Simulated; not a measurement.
# In8Pt2Yb2, PBE: a self-consistent calculation at fixed positions

Program: an electronic-structure code (development build), plane waves with its own PAW datasets. The cell matches entry 1536986 of the Crystallography Open Database, at 0.973 times its volume per atom.

## Input

Lengths are in Å, energies in eV and positions fractional. Keys for the starting density, mixing and convergence are left out.

```yaml
crystal:
  lattice:
    - [4.405078, 0.0, 0.0]
    - [2.202539, -8.200679, 0.0]
    - [0.0, 0.0, -7.448496]
  atoms:
    - { symbol: In, position: [0.5, 0.0, 0.0] }
    - { symbol: In, position: [0.5, 0.0, 0.5] }
    - { symbol: Pt, position: [0.77375, 0.4525, 0.75] }
    - { symbol: Pt, position: [0.22625, 0.5475, 0.25] }
    - { symbol: In, position: [0.31762, 0.36476, 0.95174] }
    - { symbol: In, position: [0.68238, 0.63524, 0.45174] }
    - { symbol: In, position: [0.68238, 0.63524, 0.04826] }
    - { symbol: In, position: [0.31762, 0.36476, 0.54826] }
    - { symbol: Yb, position: [0.12919, 0.74162, 0.75] }
    - { symbol: Yb, position: [0.87081, 0.25838, 0.25] }
    - { symbol: In, position: [0.93584, 0.12832, 0.75] }
    - { symbol: In, position: [0.06416, 0.87168, 0.25] }
kpoints:
  mp_grid: { grid: [4, 3, 3], shift: [0.0, 0.0, 0.0] }
magnetization:
  spin_polarized: false
scf:
  occupations: { method: fermi_dirac }
  lower_state_search: "off"
hamiltonian:
  pseudopotentials: { kind: paw }
  xc: pbe
basis:
  ecutwfc: 420
```

## Result

- Free energy: -97424.1424 eV per cell, -8118.6785 eV per atom (its zero depends on the PAW datasets)
- Energy extrapolated to zero smearing: -97424.0045 eV per cell
- Valence electrons: 188
- k-points at the start of the run: 14
- Spin: not polarised

Electrons near each atom are the smooth valence density's integral over a sphere (radii in Å: In 1.40, Pt 1.40, Yb 1.40). The spheres may overlap, only waves up to 11 Å⁻¹ are summed, and the values aren't ionic charges.

| Atom | Electrons |
|---|---|
| In 1 | 11.48 |
| In 2 | 11.48 |
| Pt 3 | 17.16 |
| Pt 4 | 17.16 |
| In 5 | 11.63 |
| In 6 | 11.63 |
| In 7 | 11.63 |
| In 8 | 11.63 |
| Yb 9 | 22.01 |
| Yb 10 | 22.01 |
| In 11 | 11.54 |
| In 12 | 11.54 |

Long-wave Fourier components of the smooth valence density, as its integral over the cell times exp(-iG·r), in electrons:

| h k l | d, Å | Re | Im |
|---|---|---|---|
| 0 1 0 | 8.201 | -25.6 | 0.00 |
| 0 1 1 | 5.514 | -7.54 | 0.00 |
| 0 1 -1 | 5.514 | 7.54 | 0.00 |
| 1 0 0 | 4.254 | 13.3 | 0.00 |
| 1 1 0 | 4.254 | 13.3 | 0.00 |
| 0 2 0 | 4.100 | -2.02 | 0.00 |
| 0 0 2 | 3.724 | -33.3 | 0.00 |
| 1 0 1 | 3.694 | 3.78 | 0.00 |
| 1 0 -1 | 3.694 | -3.78 | 0.00 |
| 1 1 1 | 3.694 | -3.78 | 0.00 |
| 1 1 -1 | 3.694 | 3.78 | 0.00 |
| 0 2 1 | 3.592 | -3.23 | 0.00 |
| 0 2 -1 | 3.592 | 3.23 | 0.00 |
| 1 2 0 | 3.430 | -15.9 | 0.00 |

This state isn't known to be the ground state.
